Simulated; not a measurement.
# F8TaRb3, a composed functional: a self-consistent calculation at fixed positions

Program: an electronic-structure code (development build), plane waves with its own PAW datasets. The cell is a known structure type with other elements put in, at an estimated volume, with no exact symmetry. It was generated, and needn't be a real material.

## Input

Lengths are in Å, energies in eV and positions fractional. Keys for the starting density, mixing and convergence are left out.

```yaml
crystal:
  lattice:
    - [-3.77575526, 3.79914497, 4.33753484]
    - [3.76577863, -3.79695786, 4.32689371]
    - [3.80241304, 3.82361563, -4.335622]
  atoms:
    - { symbol: F, position: [0.334912, 0.316207, 0.265086] }
    - { symbol: F, position: [0.641845, 0.897246, 0.966986] }
    - { symbol: F, position: [0.067372, 0.105755, 0.750252] }
    - { symbol: F, position: [0.929685, 0.645115, 0.992235] }
    - { symbol: Ta, position: [0.02762, 0.000847, 0.019462] }
    - { symbol: Rb, position: [0.493448, 0.503967, 0.979479] }
    - { symbol: F, position: [0.300108, 0.302703, 0.443025] }
    - { symbol: F, position: [0.706792, 0.147089, 0.979418] }
    - { symbol: F, position: [0.850598, 0.833444, 0.569055] }
    - { symbol: F, position: [0.136948, 0.745299, 0.981558] }
    - { symbol: Rb, position: [0.730889, 0.238541, 0.514804] }
    - { symbol: Rb, position: [0.271837, 0.77734, 0.52895] }
kpoints:
  mp_grid: { grid: [3, 3, 4], shift: [0.0, 0.5, 0.5] }
magnetization:
  spin_polarized: false
scf:
  occupations: { method: cold, width: 0.1076 }
  lower_state_search: "off"
hamiltonian:
  pseudopotentials: { kind: paw }
  xc: { exchange: rpw86, correlation: lyp }
basis:
  ecutwfc: 420
```

## Result

- Free energy: -26422.2062 eV per cell, -2201.8505 eV per atom (its zero depends on the PAW datasets)
- Energy extrapolated to zero smearing: -26422.1933 eV per cell
- Valence electrons: 96
- k-points at the start of the run: 18
- Spin: not polarised

Electrons near each atom are the smooth valence density's integral over a sphere (radii in Å: F 0.96, Ta 1.40, Rb 1.40). The spheres may overlap, only waves up to 11 Å⁻¹ are summed, and the values aren't ionic charges.

| Atom | Electrons |
|---|---|
| F 1 | 6.93 |
| F 2 | 6.70 |
| F 3 | 6.69 |
| F 4 | 6.81 |
| Ta 5 | 10.72 |
| Rb 6 | 7.45 |
| F 7 | 6.89 |
| F 8 | 6.67 |
| F 9 | 6.67 |
| F 10 | 6.82 |
| Rb 11 | 7.41 |
| Rb 12 | 7.41 |

Long-wave Fourier components of the smooth valence density, as its integral over the cell times exp(-iG·r), in electrons:

| h k l | d, Å | Re | Im |
|---|---|---|---|
| 1 0 0 | 5.724 | 10.1 | -1.65 |
| 0 1 -1 | 5.722 | 13.7 | 2.15 |
| 1 0 -1 | 5.706 | 15.9 | -0.43 |
| 0 1 0 | 5.693 | 13.6 | 0.03 |
| 0 0 1 | 5.390 | 16.7 | 5.55 |
| 1 -1 0 | 5.352 | 16.1 | -3.10 |
| 1 1 -1 | 4.332 | -0.73 | -4.63 |
| 1 -1 1 | 3.811 | -2.75 | -4.06 |
| 1 -1 -1 | 3.784 | 2.95 | 1.06 |
| 1 1 -2 | 3.379 | 15.6 | 22.6 |
| 1 1 0 | 3.374 | 10.4 | 18.8 |
| 2 0 -1 | 3.370 | 13.6 | -25.6 |
| 0 2 -1 | 3.364 | 12.4 | -18.6 |
| 0 1 -2 | 3.177 | -1.58 | 20.7 |

This state isn't known to be the ground state.
